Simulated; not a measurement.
# SrBi3, a composed functional: a self-consistent calculation at fixed positions

Program: an electronic-structure code (development build), plane waves with its own PAW datasets. The cell is a known structure type with other elements put in, at an estimated volume. It was generated, and needn't be a real material.

## Input

Lengths are in Å, energies in eV and positions fractional. Keys for the starting density, mixing and convergence are left out.

```yaml
crystal:
  lattice:
    - [4.866431, 0.0, 0.0]
    - [0.0, 4.866431, 0.0]
    - [0.0, 0.0, 4.866431]
  atoms:
    - { symbol: Sr, position: [0.0, 0.0, 0.0] }
    - { symbol: Bi, position: [0.0, 0.5, 0.5] }
    - { symbol: Bi, position: [0.5, 0.0, 0.5] }
    - { symbol: Bi, position: [0.5, 0.5, 0.0] }
kpoints:
  mp_grid: { grid: [2, 2, 2], shift: [0, 0, 0] }
magnetization:
  spin_polarized: false
scf:
  occupations: { method: fermi_dirac }
hamiltonian:
  pseudopotentials: { kind: paw }
  xc:
    exchange: pbe
    correlation: pbe
    exx: { coeff: 0.364, omega: 0.256 }
basis:
  ecutwfc: 420
```

## Result

The hybrid ran on the mesh above. Its free energy and density were then corrected to a 4×4×4 mesh, by adding the change that a PBE run showed between the two meshes.

- Free energy: -40755.9166 eV per cell, -10188.9791 eV per atom (its zero depends on the PAW datasets)
- Valence electrons: 55
- k-points at the start of the run: 4
- Spin: not polarised

Electrons near each atom are the smooth valence density's integral over a sphere (radii in Å: Sr 1.40, Bi 1.40). The spheres may overlap, only waves up to 11 Å⁻¹ are summed, and the values aren't ionic charges.

| Atom | Electrons |
|---|---|
| Sr 1 | 8.09 |
| Bi 2 | 12.85 |
| Bi 3 | 12.85 |
| Bi 4 | 12.85 |

Long-wave Fourier components of the smooth valence density, as its integral over the cell times exp(-iG·r), in electrons:

| h k l | d, Å | Re | Im |
|---|---|---|---|
| 0 0 1 | 4.866 | -4.39 | 0.00 |
| 0 1 0 | 4.866 | -4.39 | 0.00 |
| 1 0 0 | 4.866 | -4.39 | 0.00 |
| 0 1 1 | 3.441 | -3.78 | 0.00 |
| 0 1 -1 | 3.441 | -3.78 | 0.00 |
| 1 0 1 | 3.441 | -3.78 | 0.00 |
| 1 0 -1 | 3.441 | -3.78 | 0.00 |
| 1 1 0 | 3.441 | -3.78 | 0.00 |
| 1 -1 0 | 3.441 | -3.78 | 0.00 |
| 1 1 1 | 2.810 | 26.1 | 0.00 |
| 1 1 -1 | 2.810 | 26.1 | 0.00 |
| 1 -1 1 | 2.810 | 26.1 | 0.00 |
| 1 -1 -1 | 2.810 | 26.1 | 0.00 |
| 0 0 2 | 2.433 | 21.5 | 0.00 |

This state isn't known to be the ground state.
